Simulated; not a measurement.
# In8Ni2La2, PBE +U: a self-consistent calculation at fixed positions

Program: an electronic-structure code (development build), plane waves with its own PAW datasets. The cell is strained, with displaced atoms. It was generated, and needn't be a real material.

## Input

Lengths are in Å, energies in eV and positions fractional. Keys for the starting density, mixing and convergence are left out.

```yaml
crystal:
  lattice:
    - [4.516736, -0.117924, -0.106106]
    - [2.480627, -8.393395, -0.068581]
    - [0.170949, -0.013273, -7.296992]
  atoms:
    - { symbol: In, position: [0.478194, 0.997661, 0.00393] }
    - { symbol: In, position: [0.459823, 0.030473, 0.498718] }
    - { symbol: Ni, position: [0.788837, 0.470663, 0.761204] }
    - { symbol: Ni, position: [0.211645, 0.554713, 0.257197] }
    - { symbol: In, position: [0.255779, 0.417484, 0.949119] }
    - { symbol: In, position: [0.690395, 0.627485, 0.447018] }
    - { symbol: In, position: [0.651745, 0.645925, 0.076002] }
    - { symbol: In, position: [0.273953, 0.377076, 0.506261] }
    - { symbol: La, position: [0.089305, 0.764365, 0.776462] }
    - { symbol: La, position: [0.871576, 0.245617, 0.229501] }
    - { symbol: In, position: [0.87755, 0.154576, 0.733858] }
    - { symbol: In, position: [0.117591, 0.834268, 0.219173] }
kpoints:
  mp_grid: { grid: [4, 2, 3], shift: [0.0, 0.0, 0.5] }
magnetization:
  spin_polarized: false
scf:
  occupations: { method: gaussian, width: 0.2802 }
  lower_state_search: "off"
hamiltonian:
  pseudopotentials: { kind: paw }
  xc: pbe
  hubbard:
    projectors: all-electron-ortho-atomic
    sites: [{ species: La, l: f, u_eff: 5.86 }]
basis:
  ecutwfc: 420
```

## Result

- Free energy: -68964.4752 eV per cell, -5747.0396 eV per atom (its zero depends on the PAW datasets)
- Energy extrapolated to zero smearing: -68964.3865 eV per cell
- Valence electrons: 162
- k-points at the start of the run: 14
- Spin: not polarised

Electrons near each atom are the smooth valence density's integral over a sphere (radii in Å: In 1.40, Ni 1.38, La 1.40). The spheres may overlap, only waves up to 11 Å⁻¹ are summed, and the values aren't ionic charges.

| Atom | Electrons |
|---|---|
| In 1 | 11.50 |
| In 2 | 11.46 |
| Ni 3 | 17.60 |
| Ni 4 | 17.98 |
| In 5 | 11.63 |
| In 6 | 11.62 |
| In 7 | 11.74 |
| In 8 | 11.66 |
| La 9 | 8.21 |
| La 10 | 8.21 |
| In 11 | 11.49 |
| In 12 | 11.68 |

Eigenvalues of the Hubbard occupation matrices (for one spin):

- La 9 4f: 0.00 0.00 0.00 0.01 0.01 0.01 0.01
- La 10 4f: 0.00 0.00 0.00 0.00 0.01 0.01 0.01

Long-wave Fourier components of the smooth valence density, as its integral over the cell times exp(-iG·r), in electrons:

| h k l | d, Å | Re | Im |
|---|---|---|---|
| 0 1 0 | 8.326 | -30.3 | 4.76 |
| 0 0 1 | 7.291 | 2.91 | -5.33 |
| 0 1 1 | 5.490 | 20.0 | 9.81 |
| 0 1 -1 | 5.480 | -19.1 | 5.04 |
| 1 1 0 | 4.411 | -8.35 | -2.01 |
| 1 0 0 | 4.295 | 1.45 | -4.69 |
| 0 2 0 | 4.163 | 26.8 | -8.34 |
| 1 1 1 | 3.853 | 21.1 | -2.88 |
| 1 0 1 | 3.774 | -23.9 | 4.25 |
| 1 1 -1 | 3.699 | -12.8 | 0.41 |
| 0 0 2 | 3.646 | -11.0 | 1.27 |
| 1 0 -1 | 3.631 | 26.4 | -4.36 |
| 0 2 1 | 3.618 | -8.48 | 11.7 |
| 0 2 -1 | 3.612 | 11.0 | 0.16 |

This state isn't known to be the ground state.
